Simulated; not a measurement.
# B2Cr2, PBE: a self-consistent calculation at fixed positions

Program: an electronic-structure code (development build), plane waves with its own PAW datasets. The cell is strained, with displaced atoms. It was generated, and needn't be a real material.

## Input

Lengths are in Å, energies in eV and positions fractional. Keys for the starting density, mixing and convergence are left out.

```yaml
crystal:
  lattice:
    - [2.912538, -0.020324, 0.016326]
    - [1.483081, -3.916009, 0.025724]
    - [-0.016215, 0.013222, -2.894121]
  atoms:
    - { symbol: B, position: [0.463538, 0.090171, 0.73674] }
    - { symbol: B, position: [0.510236, 0.943586, 0.286517] }
    - { symbol: Cr, position: [0.116774, 0.703341, 0.768058] }
    - { symbol: Cr, position: [0.873214, 0.296581, 0.227022] }
kpoints:
  mp_grid: { grid: [7, 5, 6], shift: [0.5, 0.0, 0.0] }
magnetization:
  spin_polarized: false
scf:
  occupations: { method: fermi_dirac }
  lower_state_search: "off"
hamiltonian:
  pseudopotentials: { kind: paw }
  xc: pbe
basis:
  ecutwfc: 420
```

## Result

- Free energy: -7067.7884 eV per cell, -1766.9471 eV per atom (its zero depends on the PAW datasets)
- Energy extrapolated to zero smearing: -7067.7460 eV per cell
- Valence electrons: 34
- k-points at the start of the run: 106
- Spin: not polarised

Electrons near each atom are the smooth valence density's integral over a sphere (radii in Å: B 1.15, Cr 1.40). The spheres may overlap, only waves up to 11 Å⁻¹ are summed, and the values aren't ionic charges.

| Atom | Electrons |
|---|---|
| B 1 | 3.96 |
| B 2 | 3.98 |
| Cr 3 | 14.19 |
| Cr 4 | 14.37 |

Long-wave Fourier components of the smooth valence density, as its integral over the cell times exp(-iG·r), in electrons:

| h k l | d, Å | Re | Im |
|---|---|---|---|
| 0 1 0 | 3.905 | -2.82 | -0.38 |
| 0 0 1 | 2.894 | 1.91 | 0.07 |
| 1 1 0 | 2.741 | 5.58 | 0.30 |
| 1 0 0 | 2.716 | 10.2 | 0.20 |
| 0 1 -1 | 2.335 | 13.0 | -0.18 |
| 0 1 1 | 2.315 | -14.6 | -0.34 |
| 1 1 -1 | 2.004 | 12.9 | 0.24 |
| 1 0 -1 | 1.988 | -7.58 | -0.10 |
| 1 1 1 | 1.977 | -10.8 | -0.49 |
| 1 0 1 | 1.974 | 10.4 | 0.46 |
| 1 2 0 | 1.954 | -13.4 | -0.29 |
| 0 2 0 | 1.953 | -9.91 | -0.17 |
| 1 -1 0 | 1.928 | -11.7 | -0.51 |
| 1 2 -1 | 1.630 | 0.91 | -0.01 |

This state isn't known to be the ground state.
